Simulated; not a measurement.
# Eu2C4, PBE: a self-consistent calculation at fixed positions

Program: an electronic-structure code (development build), plane waves with its own PAW datasets. The cell matches entry 4324730 of the Crystallography Open Database, at 1.023 times its volume per atom.

## Input

Lengths are in Å, energies in eV and positions fractional. Keys for the starting density, mixing and convergence are left out.

```yaml
crystal:
  lattice:
    - [3.53068234, 2.22188128, 0.0]
    - [3.53068234, -2.22188128, 0.0]
    - [2.22604305, 0.0, -7.31836657]
  atoms:
    - { symbol: Eu, position: [0.18282, 0.81718, 0.75] }
    - { symbol: Eu, position: [0.81718, 0.18282, 0.25] }
    - { symbol: C, position: [0.4333, 0.1319, 0.9459] }
    - { symbol: C, position: [0.8681, 0.5667, 0.5541] }
    - { symbol: C, position: [0.5667, 0.8681, 0.0541] }
    - { symbol: C, position: [0.1319, 0.4333, 0.4459] }
kpoints:
  mp_grid: { grid: [5, 5, 3], shift: [0.0, 0.0, 0.0] }
magnetization:
  spin_polarized: true
scf:
  occupations: { method: fermi_dirac }
hamiltonian:
  pseudopotentials: { kind: paw }
  xc: pbe
basis:
  ecutwfc: 420
```

## Result

- Free energy: -18536.4802 eV per cell, -3089.4134 eV per atom (its zero depends on the PAW datasets)
- Energy extrapolated to zero smearing: -18536.4164 eV per cell
- Valence electrons: 50
- k-points at the start of the run: 24
- Spin: collinear
- Total spin moment of the cell: about 13.9 μB

Electrons near each atom are the smooth valence density's integral over a sphere (radii in Å: Eu 1.40, C 1.06). The spheres may overlap, only waves up to 11 Å⁻¹ are summed, and the values aren't ionic charges. The spin moments are the program's own, from other spheres that don't overlap.

| Atom | Electrons | Spin moment, μB |
|---|---|---|
| Eu 1 | 14.70 | 6.66 |
| Eu 2 | 14.70 | 6.66 |
| C 3 | 4.34 | -0.01 |
| C 4 | 4.34 | -0.01 |
| C 5 | 4.34 | -0.01 |
| C 6 | 4.34 | -0.01 |

Long-wave Fourier components of the smooth valence density, as its integral over the cell times exp(-iG·r), in electrons:

| h k l | d, Å | Re | Im |
|---|---|---|---|
| 0 1 0 | 3.713 | 7.83 | 0.00 |
| 1 0 0 | 3.713 | 7.83 | 0.00 |
| 0 0 2 | 3.659 | -13.8 | 0.00 |
| 0 1 1 | 3.548 | -11.3 | 0.00 |
| 1 0 1 | 3.548 | 11.3 | 0.00 |
| 1 1 0 | 3.378 | 11.5 | 0.00 |
| 0 1 -1 | 3.116 | 25.2 | 0.00 |
| 1 0 -1 | 3.116 | -25.2 | 0.00 |
| 1 1 2 | 2.946 | -28.4 | 0.00 |
| 0 1 2 | 2.843 | -5.02 | 0.00 |
| 1 0 2 | 2.843 | -5.02 | 0.00 |
| 0 1 -2 | 2.420 | -9.80 | 0.00 |
| 1 0 -2 | 2.420 | -9.80 | 0.00 |
| 1 -1 0 | 2.222 | -11.2 | 0.00 |

This state isn't known to be the ground state.
